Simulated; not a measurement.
# Ag2O4Ni2, r2SCAN: a self-consistent calculation at fixed positions

Program: an electronic-structure code (development build), plane waves with its own PAW datasets. The cell is a known structure type with other elements put in, at an estimated volume. It was generated, and needn't be a real material.

## Input

Lengths are in Å, energies in eV and positions fractional. Keys for the starting density, mixing and convergence are left out.

```yaml
crystal:
  lattice:
    - [1.50614094, 2.60871595, 0.0]
    - [4.51842482, -2.60871595, 0.0]
    - [-1.50614194, 0.86956866, 6.14199045]
  atoms:
    - { symbol: Ag, position: [0.0, 0.0, 0.0] }
    - { symbol: Ag, position: [0.5, 0.5, 0.0] }
    - { symbol: O, position: [0.0, 0.1112, 0.3336] }
    - { symbol: O, position: [0.5, 0.6112, 0.3336] }
    - { symbol: O, position: [0.0, 0.8888, 0.6664] }
    - { symbol: O, position: [0.5, 0.3888, 0.6664] }
    - { symbol: Ni, position: [0.0, 0.5, 0.5] }
    - { symbol: Ni, position: [0.5, 0.0, 0.5] }
kpoints:
  mp_grid: { grid: [6, 4, 3], shift: [0.0, 0.5, 0.5] }
magnetization:
  spin_polarized: true
scf:
  occupations: { method: fermi_dirac }
hamiltonian:
  pseudopotentials: { kind: paw }
  xc: r2scan
basis:
  ecutwfc: 500
```

## Result

- Free energy: -29168.5765 eV per cell, -3646.0721 eV per atom (its zero depends on the PAW datasets)
- Energy extrapolated to zero smearing: -29168.5149 eV per cell
- Valence electrons: 98
- k-points at the start of the run: 24
- Spin: collinear
- Total spin moment of the cell: about 2.0 μB

Electrons near each atom are the smooth valence density's integral over a sphere (radii in Å: Ag 1.40, O 0.95, Ni 1.38). The spheres may overlap, only waves up to 11 Å⁻¹ are summed, and the values aren't ionic charges. The spin moments are the program's own, from other spheres that don't overlap.

| Atom | Electrons | Spin moment, μB |
|---|---|---|
| Ag 1 | 18.13 | -0.06 |
| Ag 2 | 18.13 | -0.06 |
| O 3 | 5.65 | -0.03 |
| O 4 | 5.65 | -0.03 |
| O 5 | 5.65 | -0.03 |
| O 6 | 5.65 | -0.03 |
| Ni 7 | 17.88 | 1.09 |
| Ni 8 | 17.88 | 1.09 |

Long-wave Fourier components of the smooth valence density, as its integral over the cell times exp(-iG·r), in electrons:

| h k l | d, Å | Re | Im |
|---|---|---|---|
| 0 0 1 | 6.142 | -10.4 | 0.00 |
| 0 0 2 | 3.071 | 43.8 | 0.00 |
| 1 1 0 | 2.583 | 9.57 | 0.00 |
| 1 -1 0 | 2.583 | 9.57 | 0.00 |
| 0 2 -1 | 2.583 | 9.56 | 0.00 |
| 1 1 -1 | 2.510 | 48.9 | 0.00 |
| 1 -1 1 | 2.510 | 48.9 | 0.00 |
| 0 2 0 | 2.510 | 48.9 | 0.00 |
| 1 1 1 | 2.270 | 29.4 | 0.00 |
| 1 -1 -1 | 2.270 | 29.4 | 0.00 |
| 0 2 -2 | 2.270 | 29.5 | 0.00 |
| 0 2 1 | 2.129 | -15.9 | 0.00 |
| 1 -1 2 | 2.129 | -15.9 | 0.00 |
| 1 1 -2 | 2.129 | -15.9 | 0.00 |

This state isn't known to be the ground state.
